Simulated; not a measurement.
# CoC2N2S2, r2SCAN: a self-consistent calculation at fixed positions

Program: an electronic-structure code (development build), plane waves with its own PAW datasets. The cell matches entry 4330304 of the Crystallography Open Database, at 1.042 times its volume per atom.

## Input

Lengths are in Å, energies in eV and positions fractional. Keys for the starting density, mixing and convergence are left out.

```yaml
crystal:
  lattice:
    - [5.37071454, 1.88810073, 0.0]
    - [5.37071454, -1.88810073, 0.0]
    - [1.70843657, 0.0, -6.01265175]
  atoms:
    - { symbol: Co, position: [0.0, 0.0, 0.0] }
    - { symbol: C, position: [0.76443, 0.76443, 0.78138] }
    - { symbol: C, position: [0.23557, 0.23557, 0.21862] }
    - { symbol: "N", position: [0.86195, 0.86195, 0.82706] }
    - { symbol: "N", position: [0.13805, 0.13805, 0.17294] }
    - { symbol: S, position: [0.61852, 0.61852, 0.73194] }
    - { symbol: S, position: [0.38148, 0.38148, 0.26806] }
kpoints:
  mp_grid: { grid: [5, 5, 3], shift: [0.0, 0.0, 0.0] }
magnetization:
  spin_polarized: true
scf:
  occupations: { method: fermi_dirac }
hamiltonian:
  pseudopotentials: { kind: paw }
  xc: r2scan
basis:
  ecutwfc: 500
```

## Result

- Free energy: -8215.0347 eV per cell, -1173.5764 eV per atom (its zero depends on the PAW datasets)
- Energy extrapolated to zero smearing: -8215.0341 eV per cell
- Valence electrons: 47
- k-points at the start of the run: 24
- Spin: collinear
- Total spin moment of the cell: about 3.0 μB

Electrons near each atom are the smooth valence density's integral over a sphere (radii in Å: Co 1.39, C 1.06, N 1.02, S 1.32). The spheres may overlap, only waves up to 11 Å⁻¹ are summed, and the values aren't ionic charges. The spin moments are the program's own, from other spheres that don't overlap.

| Atom | Electrons | Spin moment, μB |
|---|---|---|
| Co 1 | 16.15 | 2.47 |
| C 2 | 4.83 | 0.00 |
| C 3 | 4.83 | 0.00 |
| N 4 | 5.38 | 0.03 |
| N 5 | 5.38 | 0.03 |
| S 6 | 5.61 | 0.05 |
| S 7 | 5.61 | 0.05 |

Long-wave Fourier components of the smooth valence density, as its integral over the cell times exp(-iG·r), in electrons:

| h k l | d, Å | Re | Im |
|---|---|---|---|
| 0 0 1 | 6.013 | 19.9 | 0.00 |
| 1 1 0 | 5.166 | 7.96 | 0.00 |
| 1 1 1 | 4.587 | 12.4 | 0.00 |
| 0 1 0 | 3.547 | 14.0 | 0.00 |
| 1 0 0 | 3.547 | 14.0 | 0.00 |
| 1 1 -1 | 3.477 | 12.7 | 0.00 |
| 0 1 1 | 3.189 | 2.30 | 0.00 |
| 1 0 1 | 3.189 | 2.30 | 0.00 |
| 0 0 2 | 3.006 | -0.32 | 0.00 |
| 1 1 2 | 2.976 | 9.72 | 0.00 |
| 0 1 -1 | 2.937 | 26.7 | 0.00 |
| 1 0 -1 | 2.937 | 26.7 | 0.00 |
| 2 2 1 | 2.651 | 13.9 | 0.00 |
| 2 2 0 | 2.583 | 5.20 | 0.00 |

This state isn't known to be the ground state.
